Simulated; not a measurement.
# Pb4Mg4Al2, LDA with spin-orbit coupling: a self-consistent calculation at fixed positions

Program: an electronic-structure code (development build), plane waves with its own PAW datasets. The cell is a known structure type with other elements put in, at an estimated volume. It was generated, and needn't be a real material.

## Input

Lengths are in Å, energies in eV and positions fractional. Keys for the starting density, mixing and convergence are left out.

```yaml
crystal:
  lattice:
    - [4.70005, 0.0, 0.0]
    - [0.0, 4.70005, 0.0]
    - [0.0, 0.0, 11.383521]
  atoms:
    - { symbol: Pb, position: [0.0, 0.5, 0.867] }
    - { symbol: Pb, position: [0.5, 0.0, 0.133] }
    - { symbol: Mg, position: [0.0, 0.0, 0.0] }
    - { symbol: Mg, position: [0.5, 0.5, 0.0] }
    - { symbol: Mg, position: [0.0, 0.5, 0.631] }
    - { symbol: Mg, position: [0.5, 0.0, 0.369] }
    - { symbol: Al, position: [0.0, 0.5, 0.253] }
    - { symbol: Al, position: [0.5, 0.0, 0.747] }
    - { symbol: Pb, position: [0.0, 0.0, 0.5] }
    - { symbol: Pb, position: [0.5, 0.5, 0.5] }
kpoints:
  mp_grid: { grid: [4, 4, 2], shift: [0.5, 0.5, 0.5] }
magnetization:
  noncollinear: true
  spin_orbit: true
scf:
  occupations: { method: fermi_dirac }
hamiltonian:
  pseudopotentials: { kind: paw_fr }
  xc: lda
basis:
  ecutwfc: 420
```

## Result

- Free energy: -55186.7899 eV per cell, -5518.6790 eV per atom (its zero depends on the PAW datasets)
- Energy extrapolated to zero smearing: -55186.7314 eV per cell
- Valence electrons: 102
- k-points at the start of the run: 3
- Spin: spinor wavefunctions, with every site's spin moment under 0.01 μB

Electrons near each atom are the smooth valence density's integral over a sphere (radii in Å: Pb 1.40, Mg 1.40, Al 1.40). The spheres may overlap, only waves up to 11 Å⁻¹ are summed, and the values aren't ionic charges.

| Atom | Electrons |
|---|---|
| Pb 1 | 12.31 |
| Pb 2 | 12.31 |
| Mg 3 | 9.02 |
| Mg 4 | 9.02 |
| Mg 5 | 9.12 |
| Mg 6 | 9.12 |
| Al 7 | 1.60 |
| Al 8 | 1.60 |
| Pb 9 | 12.25 |
| Pb 10 | 12.25 |

Long-wave Fourier components of the smooth valence density, as its integral over the cell times exp(-iG·r), in electrons:

| h k l | d, Å | Re | Im |
|---|---|---|---|
| 0 0 1 | 11.383 | -2.65 | 0.00 |
| 0 0 2 | 5.692 | 33.2 | 0.00 |
| 0 1 1 | 4.344 | 0.00 | -24.5 |
| 0 1 -1 | 4.344 | 0.00 | 24.5 |
| 1 0 1 | 4.344 | 0.00 | 24.5 |
| 1 0 -1 | 4.344 | 0.00 | -24.5 |
| 0 0 3 | 3.795 | -5.62 | 0.00 |
| 0 1 2 | 3.624 | 0.00 | -2.68 |
| 0 1 -2 | 3.624 | 0.00 | 2.68 |
| 1 0 2 | 3.624 | 0.00 | 2.68 |
| 1 0 -2 | 3.624 | 0.00 | -2.68 |
| 1 1 0 | 3.323 | -1.33 | 0.00 |
| 1 -1 0 | 3.323 | -1.33 | 0.00 |
| 1 1 1 | 3.190 | -2.30 | 0.00 |

This state isn't known to be the ground state.
